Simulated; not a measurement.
# PtSnHf, r2SCAN with spin-orbit coupling: a self-consistent calculation at fixed positions

Program: an electronic-structure code (development build), plane waves with its own PAW datasets. The cell is strained, with displaced atoms. It was generated, and needn't be a real material.

## Input

Lengths are in Å, energies in eV and positions fractional. Keys for the starting density, mixing and convergence are left out.

```yaml
crystal:
  lattice:
    - [-0.028331, 3.061103, 3.196125]
    - [3.054103, 0.034244, 3.13355]
    - [3.105143, 3.049569, -0.016797]
  atoms:
    - { symbol: Pt, position: [0.511145, 0.510195, 0.480982] }
    - { symbol: Sn, position: [0.006984, 0.964586, 0.028591] }
    - { symbol: Hf, position: [0.27267, 0.240758, 0.240533] }
kpoints:
  mp_grid: { grid: [5, 5, 5], shift: [0.5, 0.5, 0.0] }
magnetization:
  noncollinear: true
  spin_orbit: true
scf:
  occupations: { method: fermi_dirac }
hamiltonian:
  pseudopotentials: { kind: paw_fr }
  xc: r2scan
basis:
  ecutwfc: 500
```

## Result

- Free energy: -34248.0383 eV per cell, -11416.0128 eV per atom (its zero depends on the PAW datasets)
- Energy extrapolated to zero smearing: -34248.0124 eV per cell
- Valence electrons: 58
- k-points at the start of the run: 63
- Spin: spinor wavefunctions, with every site's spin moment under 0.01 μB

Electrons near each atom are the smooth valence density's integral over a sphere (radii in Å: Pt 1.40, Sn 1.40, Hf 1.40). The spheres may overlap, only waves up to 11 Å⁻¹ are summed, and the values aren't ionic charges.

| Atom | Electrons |
|---|---|
| Pt 1 | 17.18 |
| Sn 2 | 12.65 |
| Hf 3 | 24.42 |

Long-wave Fourier components of the smooth valence density, as the integral over the cell of the density times exp(-iG·r), in electrons:

| h k l | d, Å | Re | Im |
|---|---|---|---|
| 1 0 0 | 3.618 | -5.93 | -18.7 |
| 0 0 1 | 3.601 | -2.08 | -22.5 |
| 1 1 1 | 3.576 | -2.69 | 19.4 |
| 0 1 0 | 3.524 | -2.25 | -16.2 |
| 1 1 0 | 3.172 | 1.73 | 1.52 |
| 0 1 1 | 3.093 | 1.88 | -1.11 |
| 1 0 1 | 3.038 | 1.52 | 0.19 |
| 1 0 -1 | 2.243 | 27.0 | -3.38 |
| 2 1 1 | 2.211 | 26.7 | -3.14 |
| 1 2 1 | 2.187 | 26.4 | 1.15 |
| 0 1 -1 | 2.178 | 25.9 | 0.93 |
| 1 1 2 | 2.176 | 26.4 | 0.18 |
| 1 -1 0 | 2.159 | 25.7 | -4.18 |
| 2 1 0 | 1.921 | 1.72 | 13.1 |

This state isn't known to be the ground state.
